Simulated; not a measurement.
# O8Se4, a composed functional: a self-consistent calculation at fixed positions

Program: an electronic-structure code (development build), plane waves with its own PAW datasets. The cell is strained, with displaced atoms. It was generated, and needn't be a real material.

## Input

Lengths are in Å, energies in eV and positions fractional. Keys for the starting density, mixing and convergence are left out.

```yaml
crystal:
  lattice:
    - [5.082478, 0.003101, -0.000282]
    - [0.002733, 4.557347, 0.027162]
    - [-0.000418, 0.045758, 7.703559]
  atoms:
    - { symbol: O, position: [0.250825, 0.159977, 0.836063] }
    - { symbol: O, position: [0.741143, 0.846773, 0.328776] }
    - { symbol: O, position: [0.744879, 0.140688, 0.835097] }
    - { symbol: O, position: [0.256033, 0.842111, 0.353371] }
    - { symbol: O, position: [0.496985, 0.620915, 0.965895] }
    - { symbol: O, position: [0.495994, 0.379413, 0.456058] }
    - { symbol: O, position: [0.034586, 0.727336, 0.674821] }
    - { symbol: O, position: [0.004541, 0.239146, 0.166453] }
    - { symbol: Se, position: [0.499402, 0.248457, 0.988897] }
    - { symbol: Se, position: [0.489448, 0.782188, 0.498772] }
    - { symbol: Se, position: [0.989427, 0.104986, 0.367445] }
    - { symbol: Se, position: [0.00699, 0.883436, 0.884243] }
kpoints:
  mp_grid: { grid: [4, 4, 3], shift: [0.0, 0.0, 0.0] }
magnetization:
  spin_polarized: false
scf:
  occupations: { method: fermi_dirac }
  lower_state_search: "off"
hamiltonian:
  pseudopotentials: { kind: paw }
  xc:
    exchange: { pbe: { weight: 1.0, kappa: 0.717, mu: 0.1602 } }
    correlation: pbesol
basis:
  ecutwfc: 420
```

## Result

- Free energy: -26271.0712 eV per cell, -2189.2559 eV per atom (its zero depends on the PAW datasets)
- Energy extrapolated to zero smearing: -26271.0712 eV per cell
- Valence electrons: 112
- k-points at the start of the run: 26
- Spin: not polarised

Electrons near each atom are the smooth valence density's integral over a sphere (radii in Å: O 0.95, Se 1.40). The spheres may overlap, only waves up to 11 Å⁻¹ are summed, and the values aren't ionic charges.

| Atom | Electrons |
|---|---|
| O 1 | 5.75 |
| O 2 | 5.74 |
| O 3 | 5.74 |
| O 4 | 5.88 |
| O 5 | 5.64 |
| O 6 | 5.52 |
| O 7 | 5.57 |
| O 8 | 5.71 |
| Se 9 | 16.19 |
| Se 10 | 16.02 |
| Se 11 | 16.36 |
| Se 12 | 15.84 |

Long-wave Fourier components of the smooth valence density, as its integral over the cell times exp(-iG·r), in electrons:

| h k l | d, Å | Re | Im |
|---|---|---|---|
| 0 0 1 | 7.703 | 1.04 | -0.15 |
| 1 0 0 | 5.082 | -0.90 | -2.20 |
| 0 1 0 | 4.557 | 26.2 | 0.56 |
| 1 0 -1 | 4.242 | -0.95 | 2.00 |
| 1 0 1 | 4.242 | 3.57 | -0.19 |
| 0 1 1 | 3.943 | -8.18 | -21.0 |
| 0 1 -1 | 3.902 | 5.04 | -18.0 |
| 0 0 2 | 3.852 | 18.8 | 39.6 |
| 1 1 0 | 3.395 | 23.2 | 1.45 |
| 1 -1 0 | 3.391 | 19.0 | 0.46 |
| 1 1 1 | 3.117 | -15.8 | 20.1 |
| 1 -1 -1 | 3.114 | -12.9 | -18.5 |
| 1 1 -1 | 3.097 | 17.6 | 22.1 |
| 1 -1 1 | 3.093 | 22.3 | -24.0 |

This state isn't known to be the ground state.
